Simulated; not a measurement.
# As2K6Ga, PBE: a self-consistent calculation at fixed positions

Program: an electronic-structure code (development build), plane waves with its own PAW datasets. The cell is a crystal's, with a point defect. It was generated, and needn't be a real material.

## Input

Lengths are in Å, energies in eV and positions fractional. Keys for the starting density, mixing and convergence are left out.

```yaml
crystal:
  lattice:
    - [5.966663, -0.001173, -0.006018]
    - [-2.984348, 5.167327, 0.005004]
    - [-0.01064, 0.004072, 10.546541]
  atoms:
    - { symbol: As, position: [0.349454, 0.666122, 0.257491] }
    - { symbol: As, position: [0.674377, 0.339032, 0.757479] }
    - { symbol: K, position: [0.003219, 0.010393, 0.250004] }
    - { symbol: K, position: [0.011781, 0.017377, 0.759026] }
    - { symbol: K, position: [0.360281, 0.703714, 0.584781] }
    - { symbol: K, position: [0.671267, 0.333727, 0.075105] }
    - { symbol: K, position: [0.304529, 0.639967, 0.916729] }
    - { symbol: K, position: [0.660543, 0.353135, 0.424616] }
    - { symbol: Ga, position: [0.10581, 0.194537, 0.02954] }
kpoints:
  mp_grid: { grid: [4, 4, 2], shift: [0.0, 0.0, 0.5] }
magnetization:
  spin_polarized: false
scf:
  occupations: { method: fermi_dirac }
  lower_state_search: "off"
hamiltonian:
  pseudopotentials: { kind: paw }
  xc: pbe
basis:
  ecutwfc: 420
```

## Result

- Free energy: -22721.5634 eV per cell, -2524.6182 eV per atom (its zero depends on the PAW datasets)
- Energy extrapolated to zero smearing: -22721.4865 eV per cell
- Valence electrons: 97
- k-points at the start of the run: 16
- Spin: not polarised

Electrons near each atom are the smooth valence density's integral over a sphere (radii in Å: As 1.40, K 1.40, Ga 1.40). The spheres may overlap, only waves up to 11 Å⁻¹ are summed, and the values aren't ionic charges.

| Atom | Electrons |
|---|---|
| As 1 | 13.78 |
| As 2 | 13.82 |
| K 3 | 7.94 |
| K 4 | 7.86 |
| K 5 | 7.83 |
| K 6 | 7.88 |
| K 7 | 7.91 |
| K 8 | 7.82 |
| Ga 9 | 11.85 |

Long-wave Fourier components of the smooth valence density, as its integral over the cell times exp(-iG·r), in electrons:

| h k l | d, Å | Re | Im |
|---|---|---|---|
| 0 0 1 | 10.546 | 12.9 | -1.49 |
| 0 0 2 | 5.273 | -14.7 | -0.91 |
| 1 -1 0 | 5.168 | -2.14 | 6.52 |
| 0 1 0 | 5.167 | -10.1 | -11.3 |
| 1 0 0 | 5.166 | -4.77 | -6.44 |
| 1 -1 -1 | 4.645 | -3.84 | 9.27 |
| 1 0 -1 | 4.642 | 22.4 | -6.22 |
| 0 1 1 | 4.641 | 11.9 | -13.5 |
| 0 1 -1 | 4.638 | -6.52 | -11.9 |
| 1 0 1 | 4.637 | -0.45 | -6.67 |
| 1 -1 1 | 4.637 | 21.1 | 1.33 |
| 1 -1 -2 | 3.695 | -1.70 | 4.91 |
| 1 0 -2 | 3.693 | 2.35 | -3.16 |
| 0 1 2 | 3.692 | -6.05 | -12.7 |

This state isn't known to be the ground state.
